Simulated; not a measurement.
# BiSC2O2, revPBE: a self-consistent calculation at fixed positions

Program: an electronic-structure code (development build), plane waves with its own PAW datasets. The system is an isolated atom, molecule or cluster in a periodic box.

## Input

Lengths are in Å, energies in eV and positions fractional. Keys for the starting density, mixing and convergence are left out.

```yaml
crystal:
  lattice:
    - [16.720684, 0.0, 0.0]
    - [0.0, 15.013268, 0.0]
    - [0.0, 0.0, 13.786727]
  atoms:
    - { symbol: Bi, position: [0.477111007, 0.46591275, 0.416796646] }
    - { symbol: S, position: [0.483190376, 0.617254469, 0.425371178] }
    - { symbol: C, position: [0.387798187, 0.426363646, 0.527637198] }
    - { symbol: O, position: [0.34366186, 0.399599987, 0.583203354] }
    - { symbol: C, position: [0.60227112, 0.41050783, 0.456376519] }
    - { symbol: O, position: [0.65633814, 0.382745531, 0.483855199] }
kpoints:
  mp_grid: { grid: [1, 1, 1], shift: [0.0, 0.0, 0.0] }
magnetization:
  spin_polarized: false
scf:
  occupations: { method: gaussian, width: 0.1646 }
  lower_state_search: "off"
hamiltonian:
  pseudopotentials: { kind: paw }
  xc: revpbe
total_charge: -1
basis:
  ecutwfc: 420
```

## Result

- Free energy: -14949.5474 eV per cell, -2491.5912 eV per atom (its zero depends on the PAW datasets)
- Energy extrapolated to zero smearing: -14949.5465 eV per cell
- Valence electrons: 42
- k-points at the start of the run: 1
- Spin: not polarised

Electrons near each atom are the smooth valence density's integral over a sphere (radii in Å: Bi 1.40, S 1.32, C 1.06, O 0.95). The spheres may overlap, only waves up to 11 Å⁻¹ are summed, and the values aren't ionic charges.

| Atom | Electrons |
|---|---|
| Bi 1 | 13.05 |
| S 2 | 5.34 |
| C 3 | 4.91 |
| O 4 | 6.03 |
| C 5 | 5.28 |
| O 6 | 6.17 |

Long-wave Fourier components of the smooth valence density, as its integral over the cell times exp(-iG·r), in electrons:

| h k l | d, Å | Re | Im |
|---|---|---|---|
| 1 0 0 | 16.721 | -33.7 | -3.04 |
| 0 1 0 | 15.013 | -35.1 | -10.3 |
| 0 0 1 | 13.787 | -36.9 | -8.10 |
| 1 1 0 | 11.171 | 29.0 | 9.13 |
| 1 -1 0 | 11.171 | 28.1 | -2.86 |
| 1 0 1 | 10.637 | 32.1 | 10.7 |
| 1 0 -1 | 10.637 | 26.6 | -6.78 |
| 0 1 1 | 10.155 | 32.2 | 16.8 |
| 0 1 -1 | 10.155 | 29.4 | 2.31 |
| 1 1 1 | 8.679 | -28.6 | -17.8 |
| 1 1 -1 | 8.679 | -22.8 | 2.19 |
| 1 -1 1 | 8.679 | -25.2 | -2.15 |
| 1 -1 -1 | 8.679 | -22.8 | 8.84 |
| 2 0 0 | 8.360 | 15.7 | 5.23 |

This state isn't known to be the ground state.
